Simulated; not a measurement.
# Te8Rb2Gd2, a composed functional: a self-consistent calculation at fixed positions

Program: an electronic-structure code (development build), plane waves with its own PAW datasets. The cell is a slab in vacuum. It was generated, and needn't be a real material.

## Input

Lengths are in Å, energies in eV and positions fractional. Keys for the starting density, mixing and convergence are left out.

```yaml
crystal:
  lattice:
    - [7.104209, 0.0, 0.0]
    - [0.137141, 9.149944, 0.0]
    - [0.0, 0.0, 17.262861]
  atoms:
    - { symbol: Te, position: [0.077365, 0.30467, 0.349505] }
    - { symbol: Te, position: [0.591817, 0.289014, 0.288435] }
    - { symbol: Te, position: [0.408807, 0.305658, 0.099539] }
    - { symbol: Te, position: [0.888061, 0.288161, 0.181302] }
    - { symbol: Te, position: [0.358852, 0.714462, 0.354736] }
    - { symbol: Te, position: [0.82826, 0.724835, 0.26413] }
    - { symbol: Te, position: [0.159062, 0.718464, 0.082533] }
    - { symbol: Te, position: [0.6217, 0.737029, 0.171477] }
    - { symbol: Rb, position: [0.267823, 0.009548, 0.23498] }
    - { symbol: Rb, position: [0.729797, 0.988982, 0.033678] }
    - { symbol: Gd, position: [0.237644, 0.507147, 0.244305] }
    - { symbol: Gd, position: [0.73734, 0.483942, 0.027506] }
kpoints:
  mp_grid: { grid: [3, 2, 1], shift: [0.5, 0.0, 0.0] }
magnetization:
  spin_polarized: false
scf:
  occupations: { method: fermi_dirac }
  lower_state_search: "off"
hamiltonian:
  pseudopotentials: { kind: paw }
  xc:
    exchange: { pbe: { weight: 1.0, kappa: 0.785, mu: 0.143 } }
    correlation: { pbe: { weight: 1.0, beta: 0.0511 } }
basis:
  ecutwfc: 420
```

## Result

- Free energy: -80274.9319 eV per cell, -6689.5777 eV per atom (its zero depends on the PAW datasets)
- Energy extrapolated to zero smearing: -80273.9636 eV per cell
- Valence electrons: 182
- k-points at the start of the run: 4
- Spin: not polarised

Electrons near each atom are the smooth valence density's integral over a sphere (radii in Å: Te 1.40, Rb 1.40, Gd 1.40). The spheres may overlap, only waves up to 11 Å⁻¹ are summed, and the values aren't ionic charges.

| Atom | Electrons |
|---|---|
| Te 1 | 14.03 |
| Te 2 | 13.98 |
| Te 3 | 14.05 |
| Te 4 | 14.03 |
| Te 5 | 14.06 |
| Te 6 | 14.44 |
| Te 7 | 14.00 |
| Te 8 | 14.51 |
| Rb 9 | 7.47 |
| Rb 10 | 7.44 |
| Gd 11 | 15.84 |
| Gd 12 | 15.76 |

Long-wave Fourier components of the smooth valence density, as its integral over the cell times exp(-iG·r), in electrons:

| h k l | d, Å | Re | Im |
|---|---|---|---|
| 0 0 1 | 17.263 | 43.5 | -132 |
| 0 1 0 | 9.150 | -44.4 | 1.07 |
| 0 0 2 | 8.631 | -43.2 | -24.5 |
| 0 1 1 | 8.085 | -11.1 | 33.4 |
| 0 1 -1 | 8.085 | -10.7 | -28.1 |
| 1 0 0 | 7.103 | -7.20 | 1.23 |
| 1 0 1 | 6.569 | -11.4 | 24.3 |
| 1 0 -1 | 6.569 | 1.24 | 16.0 |
| 0 1 2 | 6.279 | 11.1 | 5.02 |
| 0 1 -2 | 6.279 | 4.35 | -1.07 |
| 0 0 3 | 5.754 | 22.7 | 1.53 |
| 1 1 0 | 5.652 | 3.35 | -0.88 |
| 1 -1 0 | 5.571 | -5.69 | 6.63 |
| 1 0 2 | 5.485 | 12.5 | 13.5 |

This state isn't known to be the ground state.
